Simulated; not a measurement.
# Sn2S6Li4, a composed functional: a self-consistent calculation at fixed positions

Program: an electronic-structure code (development build), plane waves with its own PAW datasets. The cell is a known structure type with other elements put in, at an estimated volume, with no exact symmetry. It was generated, and needn't be a real material.

## Input

Lengths are in Å, energies in eV and positions fractional. Keys for the starting density, mixing and convergence are left out.

```yaml
crystal:
  lattice:
    - [-0.03163575, 6.94744876, 0.08443535]
    - [5.98845655, -3.50118308, -0.04675005]
    - [3.81752442, -0.09550988, -6.36298788]
  atoms:
    - { symbol: Sn, position: [0.18366, 0.509876, 0.824234] }
    - { symbol: Sn, position: [0.305731, 0.465045, 0.343977] }
    - { symbol: S, position: [0.173293, 0.204417, 0.750174] }
    - { symbol: S, position: [0.028031, 0.216743, 0.230076] }
    - { symbol: S, position: [0.534218, 0.86016, 0.694759] }
    - { symbol: S, position: [0.339598, 0.900021, 0.216048] }
    - { symbol: S, position: [0.866201, 0.547415, 0.733774] }
    - { symbol: S, position: [0.717865, 0.55705, 0.236209] }
    - { symbol: Li, position: [0.507546, 0.126541, 0.826531] }
    - { symbol: Li, position: [0.613549, 0.103728, 0.334028] }
    - { symbol: Li, position: [0.795785, 0.756011, 0.901455] }
    - { symbol: Li, position: [0.975128, 0.783605, 0.369683] }
kpoints:
  mp_grid: { grid: [3, 4, 3], shift: [0.0, 0.0, 0.0] }
magnetization:
  spin_polarized: false
scf:
  occupations: { method: fermi_dirac }
  lower_state_search: "off"
hamiltonian:
  pseudopotentials: { kind: paw }
  xc: { exchange: { pbe: 0.77, b88: 0.23 }, correlation: pbesol }
basis:
  ecutwfc: 420
```

## Result

- Free energy: -18340.3348 eV per cell, -1528.3612 eV per atom (its zero depends on the PAW datasets)
- Energy extrapolated to zero smearing: -18340.3346 eV per cell
- Valence electrons: 76
- k-points at the start of the run: 19
- Spin: not polarised

Electrons near each atom are the smooth valence density's integral over a sphere (radii in Å: Sn 1.40, S 1.32, Li 1.40). The spheres may overlap, only waves up to 11 Å⁻¹ are summed, and the values aren't ionic charges.

| Atom | Electrons |
|---|---|
| Sn 1 | 12.51 |
| Sn 2 | 12.21 |
| S 3 | 5.34 |
| S 4 | 5.40 |
| S 5 | 5.52 |
| S 6 | 5.30 |
| S 7 | 5.36 |
| S 8 | 5.29 |
| Li 9 | 2.67 |
| Li 10 | 3.05 |
| Li 11 | 3.01 |
| Li 12 | 3.09 |

Long-wave Fourier components of the smooth valence density, as its integral over the cell times exp(-iG·r), in electrons:

| h k l | d, Å | Re | Im |
|---|---|---|---|
| 0 0 1 | 6.359 | -1.15 | 0.23 |
| 1 0 0 | 5.761 | 1.39 | -16.7 |
| 1 -1 0 | 5.735 | 0.16 | 14.8 |
| 0 1 1 | 5.657 | -1.97 | -1.36 |
| 0 1 0 | 5.119 | -17.6 | 0.38 |
| 1 -1 -1 | 5.116 | -0.71 | 6.02 |
| 1 0 1 | 4.991 | 4.17 | 6.06 |
| 1 0 -1 | 3.791 | 3.18 | -3.50 |
| 1 -1 1 | 3.725 | -5.16 | -7.92 |
| 0 1 2 | 3.681 | 9.94 | -11.5 |
| 2 -1 0 | 3.473 | 25.2 | -0.79 |
| 1 -2 -1 | 3.468 | 7.59 | -24.3 |
| 1 1 1 | 3.439 | -5.38 | -15.9 |
| 0 1 -1 | 3.252 | 2.31 | 2.22 |

This state isn't known to be the ground state.
